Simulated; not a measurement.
# O6Ni2Si2, revPBE: a self-consistent calculation at fixed positions

Program: an electronic-structure code (development build), plane waves with its own PAW datasets. The cell is a known structure type with other elements put in, at an estimated volume. It was generated, and needn't be a real material.

## Input

Lengths are in Å, energies in eV and positions fractional. Keys for the starting density, mixing and convergence are left out.

```yaml
crystal:
  lattice:
    - [2.28905505, 3.9647554, 0.0]
    - [-2.28905505, 3.9647554, 0.0]
    - [0.0, -2.64317027, 4.32832729]
  atoms:
    - { symbol: O, position: [0.5621, 0.9537, 0.7248] }
    - { symbol: O, position: [0.209, 0.5621, 0.7248] }
    - { symbol: O, position: [0.9537, 0.209, 0.7248] }
    - { symbol: O, position: [0.4379, 0.0463, 0.2752] }
    - { symbol: O, position: [0.791, 0.4379, 0.2752] }
    - { symbol: O, position: [0.0463, 0.791, 0.2752] }
    - { symbol: Ni, position: [0.3586, 0.3586, 0.0758] }
    - { symbol: Ni, position: [0.6414, 0.6414, 0.9242] }
    - { symbol: Si, position: [0.157, 0.157, 0.471] }
    - { symbol: Si, position: [0.843, 0.843, 0.529] }
kpoints:
  mp_grid: { grid: [5, 5, 4], shift: [0.0, 0.0, 0.5] }
magnetization:
  spin_polarized: false
scf:
  occupations: { method: fermi_dirac, width: 0.0649 }
  lower_state_search: "off"
hamiltonian:
  pseudopotentials: { kind: paw }
  xc: revpbe
basis:
  ecutwfc: 420
```

## Result

- Free energy: -16374.5200 eV per cell, -1637.4520 eV per atom (its zero depends on the PAW datasets)
- Energy extrapolated to zero smearing: -16374.4442 eV per cell
- Valence electrons: 80
- k-points at the start of the run: 50
- Spin: not polarised

Electrons near each atom are the smooth valence density's integral over a sphere (radii in Å: O 0.95, Ni 1.38, Si 1.40). The spheres may overlap, only waves up to 11 Å⁻¹ are summed, and the values aren't ionic charges.

| Atom | Electrons |
|---|---|
| O 1 | 5.98 |
| O 2 | 5.97 |
| O 3 | 5.97 |
| O 4 | 5.98 |
| O 5 | 5.97 |
| O 6 | 5.97 |
| Ni 7 | 18.36 |
| Ni 8 | 18.36 |
| Si 9 | 7.25 |
| Si 10 | 7.25 |

Long-wave Fourier components of the smooth valence density, as its integral over the cell times exp(-iG·r), in electrons:

| h k l | d, Å | Re | Im |
|---|---|---|---|
| 0 0 1 | 4.328 | 18.5 | 0.00 |
| 0 1 0 | 3.792 | -14.0 | 0.00 |
| 1 0 0 | 3.792 | -14.0 | 0.00 |
| 1 1 -1 | 3.792 | -14.0 | 0.00 |
| 1 1 0 | 3.384 | -10.1 | 0.00 |
| 0 1 -1 | 3.384 | -10.1 | 0.00 |
| 1 0 -1 | 3.384 | -10.1 | 0.00 |
| 0 1 1 | 2.512 | -21.3 | 0.00 |
| 1 0 1 | 2.512 | -21.3 | 0.00 |
| 1 1 -2 | 2.512 | -21.3 | 0.00 |
| 1 2 -1 | 2.289 | 13.7 | 0.00 |
| 1 -1 0 | 2.289 | 13.7 | 0.00 |
| 2 1 -1 | 2.289 | 13.7 | 0.00 |
| 0 1 -2 | 2.172 | 4.85 | 0.00 |

This state isn't known to be the ground state.
